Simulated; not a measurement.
# Hf2, PBE: a self-consistent calculation at fixed positions

Program: an electronic-structure code (development build), plane waves with its own PAW datasets. The system is an isolated atom, molecule or cluster in a periodic box.

## Input

Lengths are in Å, energies in eV and positions fractional. Keys for the starting density, mixing and convergence are left out.

```yaml
crystal:
  lattice:
    - [12.596601, 0.0, 0.0]
    - [0.0, 6.591906, 0.0]
    - [0.0, 0.0, 10.636386]
  atoms:
    - { symbol: Hf, position: [0.317259, 0.235381, 0.47092] }
    - { symbol: Hf, position: [0.635545, 0.257603, 0.729574] }
kpoints:
  mp_grid: { grid: [1, 1, 1], shift: [0.0, 0.0, 0.0] }
magnetization:
  spin_polarized: false
scf:
  occupations: { method: fermi_dirac }
  lower_state_search: "off"
hamiltonian:
  pseudopotentials: { kind: paw }
  xc: pbe
basis:
  ecutwfc: 420
```

## Result

- Free energy: -31429.7474 eV per cell, -15714.8737 eV per atom (its zero depends on the PAW datasets)
- Energy extrapolated to zero smearing: -31429.3542 eV per cell
- Valence electrons: 52
- k-points at the start of the run: 1
- Spin: not polarised

Electrons near each atom are the smooth valence density's integral over a sphere (radii in Å: Hf 1.40). The spheres may overlap, only waves up to 11 Å⁻¹ are summed, and the values aren't ionic charges.

| Atom | Electrons |
|---|---|
| Hf 1 | 23.62 |
| Hf 2 | 23.62 |

Long-wave Fourier components of the smooth valence density, as its integral over the cell times exp(-iG·r), in electrons:

| h k l | d, Å | Re | Im |
|---|---|---|---|
| 1 0 0 | 12.597 | -27.0 | -4.03 |
| 0 0 1 | 10.636 | -27.7 | 20.2 |
| 1 0 1 | 8.127 | -10.2 | 5.32 |
| 1 0 -1 | 8.127 | 33.8 | 33.4 |
| 0 1 0 | 6.592 | 1.02 | -46.5 |
| 2 0 0 | 6.298 | -18.4 | -5.61 |
| 1 1 0 | 5.840 | -3.71 | 21.6 |
| 1 -1 0 | 5.840 | 3.42 | -27.0 |
| 0 1 1 | 5.603 | 16.3 | 23.5 |
| 0 1 -1 | 5.603 | -20.1 | 26.3 |
| 2 0 1 | 5.419 | 39.9 | -13.8 |
| 2 0 -1 | 5.419 | -10.1 | -13.4 |
| 0 0 2 | 5.318 | -0.71 | 2.22 |
| 1 1 1 | 5.120 | 5.91 | 11.9 |

This state isn't known to be the ground state.
